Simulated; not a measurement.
# P6Sr6Ag6, r2SCAN: a self-consistent calculation at fixed positions

Program: an electronic-structure code (development build), plane waves with its own PAW datasets. The cell is a slab in vacuum. It was generated, and needn't be a real material.

## Input

Lengths are in Å, energies in eV and positions fractional. Keys for the starting density, mixing and convergence are left out.

```yaml
crystal:
  lattice:
    - [8.346144, 0.0, 0.0]
    - [0.003098, 4.392347, 0.0]
    - [0.0, 0.0, 21.388924]
  atoms:
    - { symbol: P, position: [0.251464, 0.228805, 0.030199] }
    - { symbol: P, position: [0.251953, 0.668878, 0.208895] }
    - { symbol: P, position: [0.254241, 0.134901, 0.385956] }
    - { symbol: P, position: [0.751991, 0.206438, 0.148519] }
    - { symbol: P, position: [0.751083, 0.644887, 0.328287] }
    - { symbol: P, position: [0.758299, 0.104461, 0.509415] }
    - { symbol: Sr, position: [0.005024, 0.725402, 0.09008] }
    - { symbol: Sr, position: [0.998675, 0.166111, 0.268366] }
    - { symbol: Sr, position: [0.001412, 0.619791, 0.448537] }
    - { symbol: Sr, position: [0.504223, 0.721166, 0.090913] }
    - { symbol: Sr, position: [0.506003, 0.150851, 0.266437] }
    - { symbol: Sr, position: [0.505999, 0.595658, 0.447845] }
    - { symbol: Ag, position: [0.75261, 0.245368, 0.030561] }
    - { symbol: Ag, position: [0.750383, 0.686328, 0.205626] }
    - { symbol: Ag, position: [0.757296, 0.122266, 0.388302] }
    - { symbol: Ag, position: [0.256738, 0.185283, 0.150072] }
    - { symbol: Ag, position: [0.252983, 0.645185, 0.328218] }
    - { symbol: Ag, position: [0.261233, 0.082478, 0.51082] }
kpoints:
  mp_grid: { grid: [2, 4, 1], shift: [0.5, 0.0, 0.0] }
magnetization:
  spin_polarized: false
scf:
  occupations: { method: fermi_dirac, width: 0.0101 }
  lower_state_search: "off"
hamiltonian:
  pseudopotentials: { kind: paw }
  xc: r2scan
basis:
  ecutwfc: 500
```

## Result

- Free energy: -71517.9015 eV per cell, -3973.2167 eV per atom (its zero depends on the PAW datasets)
- Energy extrapolated to zero smearing: -71517.8983 eV per cell
- Valence electrons: 204
- k-points at the start of the run: 4
- Spin: not polarised

Electrons near each atom are the smooth valence density's integral over a sphere (radii in Å: P 1.39, Sr 1.40, Ag 1.40). The spheres may overlap, only waves up to 11 Å⁻¹ are summed, and the values aren't ionic charges.

| Atom | Electrons |
|---|---|
| P 1 | 4.18 |
| P 2 | 4.53 |
| P 3 | 4.49 |
| P 4 | 4.57 |
| P 5 | 4.51 |
| P 6 | 4.17 |
| Sr 7 | 8.00 |
| Sr 8 | 8.02 |
| Sr 9 | 7.99 |
| Sr 10 | 8.01 |
| Sr 11 | 8.03 |
| Sr 12 | 7.99 |
| Ag 13 | 18.00 |
| Ag 14 | 18.23 |
| Ag 15 | 18.22 |
| Ag 16 | 18.23 |
| Ag 17 | 18.22 |
| Ag 18 | 17.96 |

Long-wave Fourier components of the smooth valence density, as the integral over the cell of the density times exp(-iG·r), in electrons:

| h k l | d, Å | Re | Im |
|---|---|---|---|
| 0 0 1 | 21.389 | -13.4 | -117 |
| 0 0 2 | 10.694 | 12.8 | -5.22 |
| 1 0 0 | 8.346 | -1.09 | 0.62 |
| 1 0 1 | 7.775 | 3.02 | 18.0 |
| 1 0 -1 | 7.775 | -2.32 | 17.3 |
| 0 0 3 | 7.130 | -13.0 | -30.7 |
| 1 0 2 | 6.580 | -4.53 | 2.94 |
| 1 0 -2 | 6.580 | 4.34 | 0.34 |
| 1 0 3 | 5.421 | 11.6 | 18.3 |
| 1 0 -3 | 5.421 | -7.37 | 19.9 |
| 0 0 4 | 5.347 | 7.40 | -4.95 |
| 1 0 4 | 4.502 | -14.9 | 5.31 |
| 1 0 -4 | 4.502 | 13.6 | 5.76 |
| 0 1 0 | 4.392 | 13.0 | -17.1 |

This state isn't known to be the ground state.
